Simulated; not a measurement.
# PtDy2Sb4Al6, PBE: a self-consistent calculation at fixed positions

Program: an electronic-structure code (development build), plane waves with its own PAW datasets. The cell is a known structure type with other elements put in, then strained and with its atoms displaced. It was generated, and needn't be a real material.

## Input

Lengths are in Å, energies in eV and positions fractional. Keys for the starting density, mixing and convergence are left out.

```yaml
crystal:
  lattice:
    - [2.252555, 3.870138, 0.035842]
    - [-2.238782, 3.862186, 0.082325]
    - [-0.193654, -2.29995, 18.339445]
  atoms:
    - { symbol: Pt, position: [0.015972, 0.011368, 0.001469] }
    - { symbol: Dy, position: [0.421472, 0.458022, 0.30113] }
    - { symbol: Dy, position: [0.629715, 0.578337, 0.709792] }
    - { symbol: Sb, position: [0.127269, 0.12193, 0.403319] }
    - { symbol: Sb, position: [0.879762, 0.892197, 0.592854] }
    - { symbol: Sb, position: [0.672564, 0.736708, 0.193014] }
    - { symbol: Sb, position: [0.252772, 0.198822, 0.790496] }
    - { symbol: Al, position: [0.761936, 0.842246, 0.450704] }
    - { symbol: Al, position: [0.187543, 0.221316, 0.545686] }
    - { symbol: Al, position: [0.748097, 0.604915, 0.05516] }
    - { symbol: Al, position: [0.345785, 0.338005, 0.950491] }
    - { symbol: Al, position: [0.077223, 0.071299, 0.147823] }
    - { symbol: Al, position: [0.922322, 0.933222, 0.841366] }
kpoints:
  mp_grid: { grid: [5, 5, 1], shift: [0.0, 0.5, 0.5] }
magnetization:
  spin_polarized: false
scf:
  occupations: { method: fermi_dirac }
  lower_state_search: "off"
hamiltonian:
  pseudopotentials: { kind: paw }
  xc: pbe
basis:
  ecutwfc: 420
```

## Result

- Free energy: -62892.4040 eV per cell, -4837.8772 eV per atom (its zero depends on the PAW datasets)
- Energy extrapolated to zero smearing: -62891.5901 eV per cell
- Valence electrons: 136
- k-points at the start of the run: 13
- Spin: not polarised

Electrons near each atom are the smooth valence density's integral over a sphere (radii in Å: Pt 1.40, Dy 1.40, Sb 1.40, Al 1.40). The spheres may overlap, only waves up to 11 Å⁻¹ are summed, and the values aren't ionic charges.

| Atom | Electrons |
|---|---|
| Pt 1 | 16.95 |
| Dy 2 | 17.90 |
| Dy 3 | 18.01 |
| Sb 4 | 13.35 |
| Sb 5 | 13.29 |
| Sb 6 | 13.41 |
| Sb 7 | 13.39 |
| Al 8 | 2.12 |
| Al 9 | 2.09 |
| Al 10 | 2.08 |
| Al 11 | 1.84 |
| Al 12 | 2.13 |
| Al 13 | 1.96 |

Long-wave Fourier components of the smooth valence density, as its integral over the cell times exp(-iG·r), in electrons:

| h k l | d, Å | Re | Im |
|---|---|---|---|
| 0 0 1 | 18.369 | -5.66 | 0.34 |
| 0 0 2 | 9.185 | -20.4 | -0.43 |
| 0 0 3 | 6.123 | 23.3 | -6.80 |
| 0 0 4 | 4.592 | 18.0 | -1.79 |
| 1 0 0 | 3.879 | 1.78 | 1.19 |
| 0 1 0 | 3.876 | 5.72 | 1.58 |
| 1 0 -1 | 3.853 | 11.3 | -7.82 |
| 1 1 -1 | 3.847 | -4.55 | 2.36 |
| 1 1 0 | 3.844 | 8.32 | -15.4 |
| 0 1 -1 | 3.821 | 5.47 | -5.08 |
| 0 1 1 | 3.764 | 8.90 | 5.14 |
| 1 0 1 | 3.741 | -0.58 | 5.95 |
| 1 1 -2 | 3.692 | 13.1 | 5.53 |
| 1 1 1 | 3.682 | 10.5 | -11.7 |

This state isn't known to be the ground state.
